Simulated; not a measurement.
# Sb2Cd2Br2S4, PBE: a self-consistent calculation at fixed positions

Program: an electronic-structure code (development build), plane waves with its own PAW datasets. The cell is disordered. It was generated, and needn't be a real material.

## Input

Lengths are in Å, energies in eV and positions fractional. Keys for the starting density, mixing and convergence are left out.

```yaml
crystal:
  lattice:
    - [6.946506, -0.095793, -0.039863]
    - [0.281114, 6.504052, -0.910719]
    - [0.711689, -1.514891, 6.13301]
  atoms:
    - { symbol: Sb, position: [0.990532, 0.916354, 0.951352] }
    - { symbol: Sb, position: [0.355484, 0.513409, 0.696727] }
    - { symbol: Cd, position: [0.154512, 0.934705, 0.437123] }
    - { symbol: Cd, position: [0.695213, 0.840468, 0.554015] }
    - { symbol: Br, position: [0.465106, 0.538613, 0.171274] }
    - { symbol: Br, position: [0.804193, 0.405172, 0.630696] }
    - { symbol: S, position: [0.137313, 0.327659, 0.291939] }
    - { symbol: S, position: [0.350053, 0.133201, 0.86479] }
    - { symbol: S, position: [0.559922, 0.9262, 0.085121] }
    - { symbol: S, position: [0.895419, 0.521213, 0.088703] }
kpoints:
  mp_grid: { grid: [3, 3, 3], shift: [0.0, 0.5, 0.5] }
magnetization:
  spin_polarized: false
scf:
  occupations: { method: cold, width: 0.0215 }
  lower_state_search: "off"
hamiltonian:
  pseudopotentials: { kind: paw }
  xc: pbe
basis:
  ecutwfc: 420
```

## Result

- Free energy: -38648.3144 eV per cell, -3864.8314 eV per atom (its zero depends on the PAW datasets)
- Energy extrapolated to zero smearing: -38648.3138 eV per cell
- Valence electrons: 108
- k-points at the start of the run: 14
- Spin: not polarised

Electrons near each atom are the smooth valence density's integral over a sphere (radii in Å: Sb 1.40, Cd 1.40, Br 1.40, S 1.32). The spheres may overlap, only waves up to 11 Å⁻¹ are summed, and the values aren't ionic charges.

| Atom | Electrons |
|---|---|
| Sb 1 | 12.75 |
| Sb 2 | 12.72 |
| Cd 3 | 18.48 |
| Cd 4 | 18.45 |
| Br 5 | 5.96 |
| Br 6 | 5.94 |
| S 7 | 4.96 |
| S 8 | 5.00 |
| S 9 | 4.97 |
| S 10 | 4.93 |

Long-wave Fourier components of the smooth valence density, as the integral over the cell of the density times exp(-iG·r), in electrons:

| h k l | d, Å | Re | Im |
|---|---|---|---|
| 1 0 0 | 6.886 | 5.01 | -6.15 |
| 0 1 0 | 6.103 | 14.7 | 22.7 |
| 0 0 1 | 5.870 | -16.1 | 7.92 |
| 0 1 -1 | 5.330 | -4.78 | -5.54 |
| 1 0 1 | 4.783 | -0.96 | -7.64 |
| 1 1 0 | 4.749 | 5.13 | 1.07 |
| 1 -1 0 | 4.405 | 26.2 | 0.41 |
| 1 -1 1 | 4.325 | -12.2 | 0.93 |
| 1 0 -1 | 4.206 | 8.09 | 7.47 |
| 1 1 -1 | 4.113 | 14.4 | 7.57 |
| 0 1 1 | 3.615 | -8.49 | -15.2 |
| 2 0 0 | 3.443 | -7.11 | -7.80 |
| 1 1 1 | 3.378 | -8.84 | 7.77 |
| 0 2 -1 | 3.244 | 2.34 | -18.9 |

This state isn't known to be the ground state.
